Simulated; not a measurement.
# As2Si2Yb, PBE: a self-consistent calculation at fixed positions

Program: an electronic-structure code (development build), plane waves with its own PAW datasets. The cell is a known structure type with other elements put in, at an estimated volume. It was generated, and needn't be a real material.

## Input

Lengths are in Å, energies in eV and positions fractional. Keys for the starting density, mixing and convergence are left out.

```yaml
crystal:
  lattice:
    - [0.0, 4.202192, 0.0]
    - [4.202192, 0.0, 0.0]
    - [2.101096, 2.101096, -5.125058]
  atoms:
    - { symbol: As, position: [0.75, 0.25, 0.5] }
    - { symbol: As, position: [0.25, 0.75, 0.5] }
    - { symbol: Si, position: [0.375, 0.375, 0.25] }
    - { symbol: Si, position: [0.625, 0.625, 0.75] }
    - { symbol: Yb, position: [0.0, 0.0, 0.0] }
kpoints:
  mp_grid: { grid: [5, 5, 4], shift: [0.5, 0.5, 0.0] }
magnetization:
  spin_polarized: false
scf:
  occupations: { method: fermi_dirac, width: 0.031 }
  lower_state_search: "off"
hamiltonian:
  pseudopotentials: { kind: paw }
  xc: pbe
basis:
  ecutwfc: 420
```

## Result

- Free energy: -24778.1030 eV per cell, -4955.6206 eV per atom (its zero depends on the PAW datasets)
- Energy extrapolated to zero smearing: -24778.0982 eV per cell
- Valence electrons: 62
- k-points at the start of the run: 33
- Spin: not polarised

Electrons near each atom are the smooth valence density's integral over a sphere (radii in Å: As 1.40, Si 1.40, Yb 1.40). The spheres may overlap, only waves up to 11 Å⁻¹ are summed, and the values aren't ionic charges.

| Atom | Electrons |
|---|---|
| As 1 | 14.34 |
| As 2 | 14.34 |
| Si 3 | 3.58 |
| Si 4 | 3.58 |
| Yb 5 | 22.03 |

Long-wave Fourier components of the smooth valence density, as its integral over the cell times exp(-iG·r), in electrons:

| h k l | d, Å | Re | Im |
|---|---|---|---|
| 0 0 1 | 5.125 | -5.02 | 0.00 |
| 0 1 0 | 3.888 | 16.0 | 0.00 |
| 0 1 1 | 3.888 | 16.0 | 0.00 |
| 1 0 0 | 3.888 | 16.0 | 0.00 |
| 1 0 1 | 3.888 | 16.0 | 0.00 |
| 1 1 1 | 2.971 | -1.60 | 0.00 |
| 1 -1 0 | 2.971 | -1.59 | 0.00 |
| 0 1 2 | 2.651 | 16.2 | 0.00 |
| 0 1 -1 | 2.651 | 16.2 | 0.00 |
| 1 0 2 | 2.651 | 16.2 | 0.00 |
| 1 0 -1 | 2.651 | 16.2 | 0.00 |
| 1 1 0 | 2.571 | 32.8 | 0.00 |
| 1 1 2 | 2.571 | 32.8 | 0.00 |
| 1 -1 1 | 2.571 | 32.8 | 0.00 |

This state isn't known to be the ground state.
